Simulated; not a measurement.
# P2I3, PBEsol: a self-consistent calculation at fixed positions

Program: an electronic-structure code (development build), plane waves with its own PAW datasets. The cell is a crystal's, with a point defect. It was generated, and needn't be a real material.

## Input

Lengths are in Å, energies in eV and positions fractional. Keys for the starting density, mixing and convergence are left out.

```yaml
crystal:
  lattice:
    - [4.518123, 0.019368, 0.038489]
    - [1.050274, 7.102627, -0.017689]
    - [2.133757, 0.896598, 7.060948]
  atoms:
    - { symbol: P, position: [0.612247, 0.131377, 0.959194] }
    - { symbol: P, position: [0.409579, 0.870303, 0.024604] }
    - { symbol: I, position: [0.396682, 0.238461, 0.673782] }
    - { symbol: I, position: [0.215736, 0.318015, 0.193079] }
    - { symbol: I, position: [0.813577, 0.693849, 0.820612] }
kpoints:
  mp_grid: { grid: [4, 3, 3], shift: [0.0, 0.0, 0.5] }
magnetization:
  spin_polarized: false
scf:
  occupations: { method: gaussian, width: 0.0222 }
  lower_state_search: "off"
hamiltonian:
  pseudopotentials: { kind: paw }
  xc: pbesol
basis:
  ecutwfc: 420
```

## Result

- Free energy: -23775.6774 eV per cell, -4755.1355 eV per atom (its zero depends on the PAW datasets)
- Energy extrapolated to zero smearing: -23775.6758 eV per cell
- Valence electrons: 61
- k-points at the start of the run: 19
- Spin: not polarised

Electrons near each atom are the smooth valence density's integral over a sphere (radii in Å: P 1.39, I 1.40). The spheres may overlap, only waves up to 11 Å⁻¹ are summed, and the values aren't ionic charges.

| Atom | Electrons |
|---|---|
| P 1 | 4.50 |
| P 2 | 4.52 |
| I 3 | 15.04 |
| I 4 | 15.06 |
| I 5 | 15.10 |

Long-wave Fourier components of the smooth valence density, as its integral over the cell times exp(-iG·r), in electrons:

| h k l | d, Å | Re | Im |
|---|---|---|---|
| 0 0 1 | 7.046 | 12.8 | 13.4 |
| 0 1 0 | 7.046 | -4.85 | -14.8 |
| 0 1 1 | 5.315 | -10.4 | 9.92 |
| 0 1 -1 | 4.705 | 9.71 | 5.23 |
| 1 0 0 | 4.290 | -7.22 | -8.18 |
| 1 0 1 | 4.224 | -12.8 | -2.82 |
| 1 1 1 | 3.951 | -13.7 | -10.2 |
| 1 1 0 | 3.857 | -32.3 | 12.1 |
| 0 0 2 | 3.523 | -18.2 | -7.59 |
| 0 2 0 | 3.523 | -27.8 | -0.36 |
| 1 -1 0 | 3.498 | 19.2 | -10.2 |
| 1 -1 1 | 3.365 | 21.1 | 7.81 |
| 0 1 2 | 3.316 | -14.3 | 7.17 |
| 0 2 1 | 3.316 | 15.0 | -9.65 |

This state isn't known to be the ground state.
